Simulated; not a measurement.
# Br4Zn8N4, LDA: a self-consistent calculation at fixed positions

Program: an electronic-structure code (development build), plane waves with its own PAW datasets. The cell is strained, with displaced atoms. It was generated, and needn't be a real material.

## Input

Lengths are in Å, energies in eV and positions fractional. Keys for the starting density, mixing and convergence are left out.

```yaml
crystal:
  lattice:
    - [6.240896, -0.034154, -0.062515]
    - [-0.041993, 7.545975, -0.162824]
    - [-0.061229, -0.129706, 6.080442]
  atoms:
    - { symbol: Br, position: [0.450764, 0.391047, 0.387141] }
    - { symbol: Br, position: [0.580322, 0.628794, 0.861097] }
    - { symbol: Br, position: [0.082671, 0.876719, 0.891398] }
    - { symbol: Br, position: [0.91707, 0.091145, 0.370082] }
    - { symbol: Zn, position: [0.624163, 0.691698, 0.353286] }
    - { symbol: Zn, position: [0.354166, 0.33665, 0.832452] }
    - { symbol: Zn, position: [0.865776, 0.166978, 0.856721] }
    - { symbol: Zn, position: [0.143874, 0.815804, 0.358069] }
    - { symbol: Zn, position: [0.504488, 0.945203, 0.652065] }
    - { symbol: Zn, position: [0.517995, 0.020886, 0.176937] }
    - { symbol: Zn, position: [0.011831, 0.446123, 0.167279] }
    - { symbol: Zn, position: [0.968521, 0.548131, 0.689445] }
    - { symbol: "N", position: [0.434223, 0.873211, 0.372472] }
    - { symbol: "N", position: [0.558689, 0.135732, 0.890087] }
    - { symbol: "N", position: [0.044256, 0.379068, 0.883002] }
    - { symbol: "N", position: [0.930465, 0.629641, 0.381129] }
kpoints:
  mp_grid: { grid: [3, 3, 3], shift: [0.5, 0.0, 0.5] }
magnetization:
  spin_polarized: false
scf:
  occupations: { method: fermi_dirac }
  lower_state_search: "off"
hamiltonian:
  pseudopotentials: { kind: paw }
  xc: lda
basis:
  ecutwfc: 420
```

## Result

- Free energy: -38245.8558 eV per cell, -2390.3660 eV per atom (its zero depends on the PAW datasets)
- Energy extrapolated to zero smearing: -38245.8558 eV per cell
- Valence electrons: 144
- k-points at the start of the run: 14
- Spin: not polarised

Electrons near each atom are the smooth valence density's integral over a sphere (radii in Å: Br 1.40, Zn 1.40, N 1.02). The spheres may overlap, only waves up to 11 Å⁻¹ are summed, and the values aren't ionic charges.

| Atom | Electrons |
|---|---|
| Br 1 | 6.07 |
| Br 2 | 6.09 |
| Br 3 | 6.06 |
| Br 4 | 6.08 |
| Zn 5 | 11.80 |
| Zn 6 | 11.38 |
| Zn 7 | 11.58 |
| Zn 8 | 11.77 |
| Zn 9 | 11.72 |
| Zn 10 | 11.84 |
| Zn 11 | 11.78 |
| Zn 12 | 11.68 |
| N 13 | 5.19 |
| N 14 | 4.77 |
| N 15 | 4.99 |
| N 16 | 4.83 |

Long-wave Fourier components of the smooth valence density, as its integral over the cell times exp(-iG·r), in electrons:

| h k l | d, Å | Re | Im |
|---|---|---|---|
| 0 1 0 | 7.540 | 0.93 | 4.83 |
| 1 0 0 | 6.240 | -0.97 | 3.00 |
| 0 0 1 | 6.075 | -1.10 | 0.30 |
| 1 -1 0 | 4.835 | -25.1 | 4.89 |
| 0 1 -1 | 4.834 | -20.6 | -22.7 |
| 1 1 0 | 4.780 | -24.7 | -1.66 |
| 0 1 1 | 4.634 | 17.7 | -30.7 |
| 1 0 -1 | 4.398 | 5.95 | -1.77 |
| 1 0 1 | 4.309 | 4.23 | 1.68 |
| 1 1 -1 | 3.837 | 8.08 | 7.46 |
| 1 -1 1 | 3.805 | -5.88 | 11.9 |
| 0 2 0 | 3.770 | 10.6 | 5.22 |
| 1 -1 -1 | 3.762 | 2.95 | 5.45 |
| 1 1 1 | 3.680 | -8.17 | 6.32 |

This state isn't known to be the ground state.
